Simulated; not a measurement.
# Pd2HgGeSe4, r2SCAN: a self-consistent calculation at fixed positions

Program: an electronic-structure code (development build), plane waves with its own PAW datasets. The cell is a known structure type with other elements put in, at an estimated volume. It was generated, and needn't be a real material.

## Input

Lengths are in Å, energies in eV and positions fractional. Keys for the starting density, mixing and convergence are left out.

```yaml
crystal:
  lattice:
    - [-3.7538629, 3.7538629, 3.17500117]
    - [3.7538629, -3.7538629, 3.17500117]
    - [3.7538629, 3.7538629, -3.17500117]
  atoms:
    - { symbol: Pd, position: [0.5, 0.0, 0.5] }
    - { symbol: Pd, position: [0.0, 0.5, 0.5] }
    - { symbol: Hg, position: [0.5, 0.5, 0.0] }
    - { symbol: Ge, position: [0.0, 0.0, 0.0] }
    - { symbol: Se, position: [0.40113, 0.40113, 0.35148] }
    - { symbol: Se, position: [0.59887, 0.95035, 0.0] }
    - { symbol: Se, position: [0.04965, 0.04965, 0.64852] }
    - { symbol: Se, position: [0.95035, 0.59887, 0.0] }
kpoints:
  mp_grid: { grid: [4, 4, 4], shift: [0.0, 0.0, 0.0] }
magnetization:
  spin_polarized: false
scf:
  occupations: { method: methfessel_paxton, width: 0.038 }
  lower_state_search: "off"
hamiltonian:
  pseudopotentials: { kind: paw }
  xc: r2scan
basis:
  ecutwfc: 500
```

## Result

- Free energy: -54013.2757 eV per cell, -6751.6595 eV per atom (its zero depends on the PAW datasets)
- Energy extrapolated to zero smearing: -54013.2756 eV per cell
- Valence electrons: 134
- k-points at the start of the run: 13
- Spin: not polarised

Electrons near each atom are the smooth valence density's integral over a sphere (radii in Å: Pd 1.40, Hg 1.40, Ge 1.40, Se 1.40). The spheres may overlap, only waves up to 11 Å⁻¹ are summed, and the values aren't ionic charges.

| Atom | Electrons |
|---|---|
| Pd 1 | 16.93 |
| Pd 2 | 16.93 |
| Hg 3 | 18.82 |
| Ge 4 | 13.20 |
| Se 5 | 15.01 |
| Se 6 | 15.01 |
| Se 7 | 15.01 |
| Se 8 | 15.01 |

Long-wave Fourier components of the smooth valence density, as its integral over the cell times exp(-iG·r), in electrons:

| h k l | d, Å | Re | Im |
|---|---|---|---|
| 0 0 1 | 5.309 | 9.17 | 0.00 |
| 1 -1 0 | 5.309 | 9.17 | 0.00 |
| 0 1 0 | 4.848 | -0.94 | 0.00 |
| 0 1 -1 | 4.848 | -0.94 | 0.00 |
| 1 0 0 | 4.848 | -0.94 | 0.00 |
| 1 0 -1 | 4.848 | -0.94 | 0.00 |
| 1 -1 1 | 3.754 | 23.1 | 0.00 |
| 1 -1 -1 | 3.754 | 23.1 | 0.00 |
| 1 1 -1 | 3.175 | 4.39 | 0.00 |
| 0 1 1 | 2.968 | -4.61 | 30.6 |
| 0 1 -2 | 2.968 | -4.61 | 30.6 |
| 1 0 1 | 2.968 | -4.61 | 30.6 |
| 1 0 -2 | 2.968 | -4.61 | 30.6 |
| 1 -2 0 | 2.968 | -4.61 | 30.6 |

This state isn't known to be the ground state.
